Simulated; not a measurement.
# Bi4Au2Eu2, PBE: a self-consistent calculation at fixed positions

Program: an electronic-structure code (development build), plane waves with its own PAW datasets. The cell is a known structure type with other elements put in, at an estimated volume. It was generated, and needn't be a real material.

## Input

Lengths are in Å, energies in eV and positions fractional. Keys for the starting density, mixing and convergence are left out.

```yaml
crystal:
  lattice:
    - [4.871519, 0.0, 0.0]
    - [2.435759, -5.752471, 0.0]
    - [0.0, 0.0, -7.841678]
  atoms:
    - { symbol: Bi, position: [0.36364, 0.27272, 0.94763] }
    - { symbol: Bi, position: [0.63636, 0.72728, 0.44763] }
    - { symbol: Bi, position: [0.63636, 0.72728, 0.05237] }
    - { symbol: Bi, position: [0.36364, 0.27272, 0.55237] }
    - { symbol: Au, position: [0.78946, 0.42108, 0.75] }
    - { symbol: Au, position: [0.21054, 0.57892, 0.25] }
    - { symbol: Eu, position: [0.07593, 0.84814, 0.75] }
    - { symbol: Eu, position: [0.92407, 0.15186, 0.25] }
kpoints:
  mp_grid: { grid: [4, 3, 3], shift: [0.5, 0.5, 0.0] }
magnetization:
  spin_polarized: false
scf:
  occupations: { method: fermi_dirac }
  lower_state_search: "off"
hamiltonian:
  pseudopotentials: { kind: paw }
  xc: pbe
basis:
  ecutwfc: 420
```

## Result

- Free energy: -93407.1211 eV per cell, -11675.8901 eV per atom (its zero depends on the PAW datasets)
- Energy extrapolated to zero smearing: -93406.1828 eV per cell
- Valence electrons: 132
- k-points at the start of the run: 12
- Spin: not polarised

Electrons near each atom are the smooth valence density's integral over a sphere (radii in Å: Bi 1.40, Au 1.40, Eu 1.40). The spheres may overlap, only waves up to 11 Å⁻¹ are summed, and the values aren't ionic charges.

| Atom | Electrons |
|---|---|
| Bi 1 | 12.88 |
| Bi 2 | 12.88 |
| Bi 3 | 12.88 |
| Bi 4 | 12.88 |
| Au 5 | 17.86 |
| Au 6 | 17.86 |
| Eu 7 | 14.70 |
| Eu 8 | 14.70 |

Long-wave Fourier components of the smooth valence density, as its integral over the cell times exp(-iG·r), in electrons:

| h k l | d, Å | Re | Im |
|---|---|---|---|
| 0 1 0 | 5.753 | -19.8 | 0.00 |
| 0 1 1 | 4.638 | 7.88 | 0.00 |
| 0 1 -1 | 4.638 | -7.88 | 0.00 |
| 1 0 0 | 4.486 | 1.24 | 0.00 |
| 1 1 0 | 4.486 | 1.23 | 0.00 |
| 0 0 2 | 3.921 | -20.1 | 0.00 |
| 1 0 1 | 3.894 | -6.96 | 0.00 |
| 1 0 -1 | 3.894 | 6.96 | 0.00 |
| 1 1 1 | 3.894 | 6.96 | 0.00 |
| 1 1 -1 | 3.894 | -6.96 | 0.00 |
| 0 1 2 | 3.240 | 6.34 | 0.00 |
| 0 1 -2 | 3.240 | 6.34 | 0.00 |
| 1 2 0 | 3.013 | 13.4 | 0.00 |
| 1 -1 0 | 3.013 | 13.4 | 0.00 |

This state isn't known to be the ground state.
